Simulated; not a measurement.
# Dy2B4C4, r2SCAN: a self-consistent calculation at fixed positions

Program: an electronic-structure code (development build), plane waves with its own PAW datasets. The cell matches entry 1526165 of the Crystallography Open Database, at 0.995 times its volume per atom.

## Input

Lengths are in Å, energies in eV and positions fractional. Keys for the starting density, mixing and convergence are left out.

```yaml
crystal:
  lattice:
    - [5.335143, 0.0, 0.0]
    - [0.0, 5.335143, 0.0]
    - [0.0, 0.0, 3.551504]
  atoms:
    - { symbol: Dy, position: [0.0, 0.0, 0.0] }
    - { symbol: Dy, position: [0.5, 0.5, 0.0] }
    - { symbol: B, position: [0.3633, 0.8633, 0.5] }
    - { symbol: B, position: [0.1367, 0.3633, 0.5] }
    - { symbol: B, position: [0.6367, 0.1367, 0.5] }
    - { symbol: B, position: [0.8633, 0.6367, 0.5] }
    - { symbol: C, position: [0.1636, 0.6636, 0.5] }
    - { symbol: C, position: [0.3364, 0.1636, 0.5] }
    - { symbol: C, position: [0.8364, 0.3364, 0.5] }
    - { symbol: C, position: [0.6636, 0.8364, 0.5] }
kpoints:
  mp_grid: { grid: [4, 4, 5], shift: [0.5, 0.5, 0.5] }
magnetization:
  spin_polarized: false
scf:
  occupations: { method: fermi_dirac }
  lower_state_search: standard
hamiltonian:
  pseudopotentials: { kind: paw }
  xc: r2scan
basis:
  ecutwfc: 500
```

## Result

- Free energy: -22865.2664 eV per cell, -2286.5266 eV per atom (its zero depends on the PAW datasets)
- Energy extrapolated to zero smearing: -22864.9749 eV per cell
- Valence electrons: 68
- k-points at the start of the run: 40 (the crystal's symmetry wasn't imposed)
- Spin: not polarised

Electrons near each atom are the smooth valence density's integral over a sphere (radii in Å: Dy 1.40, B 1.15, C 1.06). The spheres may overlap, only waves up to 11 Å⁻¹ are summed, and the values aren't ionic charges.

| Atom | Electrons |
|---|---|
| Dy 1 | 17.97 |
| Dy 2 | 17.97 |
| B 3 | 3.84 |
| B 4 | 3.84 |
| B 5 | 3.84 |
| B 6 | 3.84 |
| C 7 | 4.36 |
| C 8 | 4.36 |
| C 9 | 4.36 |
| C 10 | 4.36 |

Long-wave Fourier components of the smooth valence density, as its integral over the cell times exp(-iG·r), in electrons:

| h k l | d, Å | Re | Im |
|---|---|---|---|
| 1 1 0 | 3.772 | 22.9 | 0.00 |
| 1 -1 0 | 3.772 | 22.9 | 0.00 |
| 0 0 1 | 3.551 | 10.1 | 0.00 |
| 0 2 0 | 2.668 | 18.2 | 0.00 |
| 2 0 0 | 2.668 | 18.2 | 0.00 |
| 1 1 1 | 2.586 | 26.5 | 0.00 |
| 1 1 -1 | 2.586 | 26.5 | 0.00 |
| 1 -1 1 | 2.586 | 26.5 | 0.00 |
| 1 -1 -1 | 2.586 | 26.5 | 0.00 |
| 1 2 0 | 2.386 | -2.89 | 0.00 |
| 1 -2 0 | 2.386 | 2.89 | 0.00 |
| 2 1 0 | 2.386 | 2.89 | 0.00 |
| 2 -1 0 | 2.386 | -2.89 | 0.00 |
| 0 2 1 | 2.133 | 22.0 | 0.00 |

This state isn't known to be the ground state.
